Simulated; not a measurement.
# Rb2PbCd6, HSE06: a self-consistent calculation at fixed positions

Program: an electronic-structure code (development build), plane waves with its own PAW datasets. The cell is a known structure type with other elements put in, at an estimated volume. It was generated, and needn't be a real material.

## Input

Lengths are in Å, energies in eV and positions fractional. Keys for the starting density, mixing and convergence are left out.

```yaml
crystal:
  lattice:
    - [0.0, 5.017004, 5.017004]
    - [5.017004, 0.0, 5.017004]
    - [5.017004, 5.017004, 0.0]
  atoms:
    - { symbol: Rb, position: [0.25, 0.25, 0.25] }
    - { symbol: Rb, position: [0.75, 0.75, 0.75] }
    - { symbol: Pb, position: [0.0, 0.0, 0.0] }
    - { symbol: Cd, position: [0.76, 0.24, 0.24] }
    - { symbol: Cd, position: [0.24, 0.76, 0.24] }
    - { symbol: Cd, position: [0.24, 0.76, 0.76] }
    - { symbol: Cd, position: [0.76, 0.24, 0.76] }
    - { symbol: Cd, position: [0.24, 0.24, 0.76] }
    - { symbol: Cd, position: [0.76, 0.76, 0.24] }
kpoints:
  mp_grid: { grid: [2, 2, 2], shift: [0, 0, 0] }
magnetization:
  spin_polarized: false
scf:
  occupations: { method: methfessel_paxton, width: 0.1256 }
hamiltonian:
  pseudopotentials: { kind: paw }
  xc: hse06
basis:
  ecutwfc: 420
```

## Result

The hybrid ran on the mesh above. Its free energy and density were then corrected to a 3×3×3 mesh, by adding the change that a PBE run showed between the two meshes.

- Free energy: -67989.5810 eV per cell, -7554.3979 eV per atom (its zero depends on the PAW datasets)
- Valence electrons: 152
- k-points at the start of the run: 3
- Spin: not polarised

Electrons near each atom are the smooth valence density's integral over a sphere (radii in Å: Rb 1.40, Pb 1.40, Cd 1.40). The spheres may overlap, only waves up to 11 Å⁻¹ are summed, and the values aren't ionic charges.

| Atom | Electrons |
|---|---|
| Rb 1 | 7.52 |
| Rb 2 | 7.52 |
| Pb 3 | 13.04 |
| Cd 4 | 18.86 |
| Cd 5 | 18.86 |
| Cd 6 | 18.86 |
| Cd 7 | 18.86 |
| Cd 8 | 18.86 |
| Cd 9 | 18.86 |

Long-wave Fourier components of the smooth valence density, as its integral over the cell times exp(-iG·r), in electrons:

| h k l | d, Å | Re | Im |
|---|---|---|---|
| 0 0 1 | 5.793 | 18.1 | 0.00 |
| 0 1 0 | 5.793 | 18.1 | 0.00 |
| 1 0 0 | 5.793 | 18.1 | 0.00 |
| 1 1 1 | 5.793 | 18.1 | 0.00 |
| 0 1 1 | 5.017 | 32.4 | 0.00 |
| 1 0 1 | 5.017 | 32.4 | 0.00 |
| 1 1 0 | 5.017 | 32.4 | 0.00 |
| 0 1 -1 | 3.548 | -10.4 | 0.00 |
| 1 0 -1 | 3.548 | -10.4 | 0.00 |
| 1 1 2 | 3.548 | -10.4 | 0.00 |
| 1 2 1 | 3.548 | -10.4 | 0.00 |
| 1 -1 0 | 3.548 | -10.4 | 0.00 |
| 2 1 1 | 3.548 | -10.4 | 0.00 |
| 0 1 2 | 3.025 | 5.94 | 0.00 |

This state isn't known to be the ground state.
